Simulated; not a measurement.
# Rh4Pr2, PBE: a self-consistent calculation at fixed positions

Program: an electronic-structure code (development build), plane waves with its own PAW datasets. The cell matches entry 1538206 of the Crystallography Open Database, at 0.995 times its volume per atom.

## Input

Lengths are in Å, energies in eV and positions fractional. Keys for the starting density, mixing and convergence are left out.

```yaml
crystal:
  lattice:
    - [0.0, 3.785149, 3.785149]
    - [3.785149, 0.0, 3.785149]
    - [3.785149, 3.785149, 0.0]
  atoms:
    - { symbol: Rh, position: [0.625, 0.625, 0.625] }
    - { symbol: Rh, position: [0.125, 0.625, 0.625] }
    - { symbol: Rh, position: [0.625, 0.625, 0.125] }
    - { symbol: Rh, position: [0.625, 0.125, 0.625] }
    - { symbol: Pr, position: [0.0, 0.0, 0.0] }
    - { symbol: Pr, position: [0.25, 0.25, 0.25] }
kpoints:
  mp_grid: { grid: [4, 4, 4], shift: [0.0, 0.0, 0.0] }
magnetization:
  spin_polarized: false
scf:
  occupations: { method: fermi_dirac }
  lower_state_search: "off"
hamiltonian:
  pseudopotentials: { kind: paw }
  xc: pbe
basis:
  ecutwfc: 420
```

## Result

- Free energy: -39484.1552 eV per cell, -6580.6925 eV per atom (its zero depends on the PAW datasets)
- Energy extrapolated to zero smearing: -39483.8125 eV per cell
- Valence electrons: 94
- k-points at the start of the run: 8
- Spin: not polarised

Electrons near each atom are the smooth valence density's integral over a sphere (radii in Å: Rh 1.40, Pr 1.40). The spheres may overlap, only waves up to 11 Å⁻¹ are summed, and the values aren't ionic charges.

| Atom | Electrons |
|---|---|
| Rh 1 | 16.37 |
| Rh 2 | 16.37 |
| Rh 3 | 16.37 |
| Rh 4 | 16.37 |
| Pr 5 | 10.56 |
| Pr 6 | 10.56 |

Long-wave Fourier components of the smooth valence density, as its integral over the cell times exp(-iG·r), in electrons:

| h k l | d, Å | Re | Im |
|---|---|---|---|
| 0 0 1 | 4.371 | -10.7 | 10.7 |
| 0 1 0 | 4.371 | -10.7 | 10.7 |
| 1 0 0 | 4.371 | -10.7 | 10.7 |
| 1 1 1 | 4.371 | -10.7 | -10.7 |
| 0 1 -1 | 2.676 | 9.19 | 0.00 |
| 1 0 -1 | 2.676 | 9.19 | 0.00 |
| 1 1 2 | 2.676 | 9.19 | 0.00 |
| 1 2 1 | 2.676 | 9.19 | 0.00 |
| 1 -1 0 | 2.676 | 9.19 | 0.00 |
| 2 1 1 | 2.676 | 9.19 | 0.00 |
| 0 1 2 | 2.283 | 14.8 | 14.8 |
| 0 2 1 | 2.283 | 14.8 | 14.8 |
| 1 0 2 | 2.283 | 14.8 | 14.8 |
| 1 1 -1 | 2.283 | 14.8 | -14.8 |

This state isn't known to be the ground state.
